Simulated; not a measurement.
# Au4Be4, HSE06: a self-consistent calculation at fixed positions

Program: an electronic-structure code (development build), plane waves with its own PAW datasets. The cell is strained, with displaced atoms. It was generated, and needn't be a real material.

## Input

Lengths are in Å, energies in eV and positions fractional. Keys for the starting density, mixing and convergence are left out.

```yaml
crystal:
  lattice:
    - [4.635465, -0.01621, -0.008475]
    - [-0.01621, 4.689533, -0.049625]
    - [-0.008475, -0.049625, 4.697197]
  atoms:
    - { symbol: Au, position: [0.20958, 0.106344, 0.150364] }
    - { symbol: Au, position: [0.372362, 0.851907, 0.657257] }
    - { symbol: Au, position: [0.633823, 0.368679, 0.860585] }
    - { symbol: Au, position: [0.85767, 0.612533, 0.394319] }
    - { symbol: Be, position: [0.864978, 0.816622, 0.881185] }
    - { symbol: Be, position: [0.690973, 0.163857, 0.341502] }
    - { symbol: Be, position: [0.332177, 0.659027, 0.158072] }
    - { symbol: Be, position: [0.195333, 0.34841, 0.714307] }
kpoints:
  mp_grid: { grid: [2, 2, 2], shift: [0, 0, 0] }
magnetization:
  spin_polarized: false
scf:
  occupations: { method: fermi_dirac }
hamiltonian:
  pseudopotentials: { kind: paw }
  xc: hse06
basis:
  ecutwfc: 420
```

## Result

The hybrid ran on the mesh above. Its free energy and density were then corrected to a 4×4×4 mesh, by adding the change that a PBE run showed between the two meshes.

- Free energy: -52980.5654 eV per cell, -6622.5707 eV per atom (its zero depends on the PAW datasets)
- Valence electrons: 84
- k-points at the start of the run: 8
- Spin: not polarised

Electrons near each atom are the smooth valence density's integral over a sphere (radii in Å: Au 1.40, Be 1.31). The spheres may overlap, only waves up to 11 Å⁻¹ are summed, and the values aren't ionic charges.

| Atom | Electrons |
|---|---|
| Au 1 | 18.20 |
| Au 2 | 18.15 |
| Au 3 | 18.24 |
| Au 4 | 18.11 |
| Be 5 | 1.99 |
| Be 6 | 2.03 |
| Be 7 | 2.22 |
| Be 8 | 2.23 |

Long-wave Fourier components of the smooth valence density, as its integral over the cell times exp(-iG·r), in electrons:

| h k l | d, Å | Re | Im |
|---|---|---|---|
| 0 0 1 | 4.696 | -1.11 | 2.70 |
| 0 1 0 | 4.689 | -1.13 | 1.62 |
| 1 0 0 | 4.635 | -7.28 | -2.67 |
| 0 1 -1 | 3.354 | 6.20 | -19.0 |
| 1 -1 0 | 3.308 | -3.26 | -30.3 |
| 1 0 -1 | 3.305 | -1.55 | 16.2 |
| 1 0 1 | 3.293 | -7.84 | -24.3 |
| 1 1 0 | 3.285 | -2.65 | -25.2 |
| 0 1 1 | 3.284 | 1.15 | -23.9 |
| 1 -1 1 | 2.720 | 5.54 | -18.5 |
| 1 1 -1 | 2.714 | 12.0 | -16.9 |
| 1 -1 -1 | 2.689 | 14.7 | 12.6 |
| 1 1 1 | 2.670 | 11.1 | 19.7 |
| 0 0 2 | 2.348 | -6.09 | 0.83 |

This state isn't known to be the ground state.
